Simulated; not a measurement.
# Ga2N2Pd, HSE06: a self-consistent calculation at fixed positions

Program: an electronic-structure code (development build), plane waves with its own PAW datasets. The cell is a crystal's, with a point defect. It was generated, and needn't be a real material.

## Input

Lengths are in Å, energies in eV and positions fractional. Keys for the starting density, mixing and convergence are left out.

```yaml
crystal:
  lattice:
    - [3.649513, -0.062767, 0.015744]
    - [-1.879114, 3.132777, 0.029995]
    - [0.025641, 0.071211, 5.587543]
  atoms:
    - { symbol: Ga, position: [0.624976, 0.314146, 0.626013] }
    - { symbol: Ga, position: [0.338536, 0.664611, 0.062102] }
    - { symbol: "N", position: [0.714314, 0.327026, 0.937471] }
    - { symbol: "N", position: [0.257267, 0.624188, 0.460729] }
    - { symbol: Pd, position: [0.853357, 0.990769, 0.299502], spin: 1.0 }
kpoints:
  mp_grid: { grid: [4, 4, 2], shift: [0, 0, 0] }
magnetization:
  spin_polarized: true
scf:
  occupations: { method: fermi_dirac, width: 0.0367 }
hamiltonian:
  pseudopotentials: { kind: paw }
  xc: hse06
basis:
  ecutwfc: 420
```

## Result

The hybrid ran on the mesh above. Its free energy and density were then corrected to a 6×6×3 mesh, by adding the change that a PBE run showed between the two meshes.

- Free energy: -15306.3177 eV per cell, -3061.2635 eV per atom (its zero depends on the PAW datasets)
- Valence electrons: 54
- k-points at the start of the run: 20
- Spin: collinear, with every site's spin moment under 0.01 μB

Electrons near each atom are the smooth valence density's integral over a sphere (radii in Å: Ga 1.40, N 1.02, Pd 1.40). The spheres may overlap, only waves up to 11 Å⁻¹ are summed, and the values aren't ionic charges.

| Atom | Electrons |
|---|---|
| Ga 1 | 12.49 |
| Ga 2 | 12.59 |
| N 3 | 4.90 |
| N 4 | 4.80 |
| Pd 5 | 17.91 |

Long-wave Fourier components of the smooth valence density, as its integral over the cell times exp(-iG·r), in electrons:

| h k l | d, Å | Re | Im |
|---|---|---|---|
| 0 0 1 | 5.586 | -2.48 | -10.6 |
| 1 -1 0 | 3.193 | -4.95 | 9.27 |
| 0 1 0 | 3.099 | -0.43 | -0.52 |
| 1 0 0 | 3.097 | -5.04 | 8.33 |
| 0 0 2 | 2.793 | 2.15 | -4.63 |
| 1 -1 -1 | 2.777 | -21.7 | 14.0 |
| 1 -1 1 | 2.767 | 14.2 | -2.04 |
| 0 1 1 | 2.740 | 6.47 | -3.70 |
| 1 0 1 | 2.733 | -3.23 | -16.7 |
| 1 0 -1 | 2.685 | -1.69 | 1.22 |
| 0 1 -1 | 2.682 | -14.6 | 18.3 |
| 1 -1 -2 | 2.107 | -3.68 | -6.15 |
| 0 1 2 | 2.101 | -13.0 | 12.8 |
| 1 -1 2 | 2.097 | -14.3 | 6.19 |

This state isn't known to be the ground state.
